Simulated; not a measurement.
# H4K2Co2, a composed functional: a self-consistent calculation at fixed positions

Program: an electronic-structure code (development build), plane waves with its own PAW datasets. The cell is a known structure type with other elements put in, at an estimated volume. It was generated, and needn't be a real material.

## Input

Lengths are in Å, energies in eV and positions fractional. Keys for the starting density, mixing and convergence are left out.

```yaml
crystal:
  lattice:
    - [4.669319, 0.0, 0.0]
    - [0.0, 3.974928, 0.0]
    - [-0.640295, 0.0, 6.303621]
  atoms:
    - { symbol: H, position: [0.29, 0.04, 0.88] }
    - { symbol: H, position: [0.71, 0.54, 0.12] }
    - { symbol: H, position: [0.71, 0.96, 0.12] }
    - { symbol: H, position: [0.29, 0.46, 0.88] }
    - { symbol: K, position: [0.228, 0.25, 0.295] }
    - { symbol: K, position: [0.772, 0.75, 0.705] }
    - { symbol: Co, position: [0.289, 0.25, 0.778] }
    - { symbol: Co, position: [0.711, 0.75, 0.222] }
kpoints:
  mp_grid: { grid: [4, 5, 3], shift: [0.0, 0.5, 0.0] }
magnetization:
  spin_polarized: false
scf:
  occupations: { method: fermi_dirac, width: 0.1464 }
  lower_state_search: "off"
hamiltonian:
  pseudopotentials: { kind: paw }
  xc:
    exchange: { pbe: { weight: 1.0, kappa: 1.147, mu: 0.2391 } }
    correlation: lda
basis:
  ecutwfc: 420
```

## Result

- Free energy: -13515.0464 eV per cell, -1689.3808 eV per atom (its zero depends on the PAW datasets)
- Energy extrapolated to zero smearing: -13514.9140 eV per cell
- Valence electrons: 56
- k-points at the start of the run: 21
- Spin: not polarised

Electrons near each atom are the smooth valence density's integral over a sphere (radii in Å: H 0.66, K 1.40, Co 1.39). The spheres may overlap, only waves up to 11 Å⁻¹ are summed, and the values aren't ionic charges.

| Atom | Electrons |
|---|---|
| H 1 | 1.41 |
| H 2 | 1.41 |
| H 3 | 1.41 |
| H 4 | 1.41 |
| K 5 | 7.92 |
| K 6 | 7.92 |
| Co 7 | 17.63 |
| Co 8 | 17.63 |

Long-wave Fourier components of the smooth valence density, as its integral over the cell times exp(-iG·r), in electrons:

| h k l | d, Å | Re | Im |
|---|---|---|---|
| 0 0 1 | 6.304 | 4.21 | 0.00 |
| 1 0 0 | 4.645 | -6.20 | 0.00 |
| 1 0 -1 | 3.934 | -19.9 | 0.00 |
| 1 0 1 | 3.571 | 15.0 | 0.00 |
| 0 1 1 | 3.362 | 16.4 | 0.00 |
| 0 1 -1 | 3.362 | -16.4 | 0.00 |
| 0 0 2 | 3.152 | -33.2 | 0.00 |
| 1 1 0 | 3.020 | -35.7 | 0.00 |
| 1 -1 0 | 3.020 | 35.7 | 0.00 |
| 1 1 -1 | 2.796 | 5.12 | 0.00 |
| 1 -1 -1 | 2.796 | -5.12 | 0.00 |
| 1 0 -2 | 2.740 | -11.7 | 0.00 |
| 1 1 1 | 2.656 | -9.09 | 0.00 |
| 1 -1 1 | 2.656 | 9.09 | 0.00 |

This state isn't known to be the ground state.
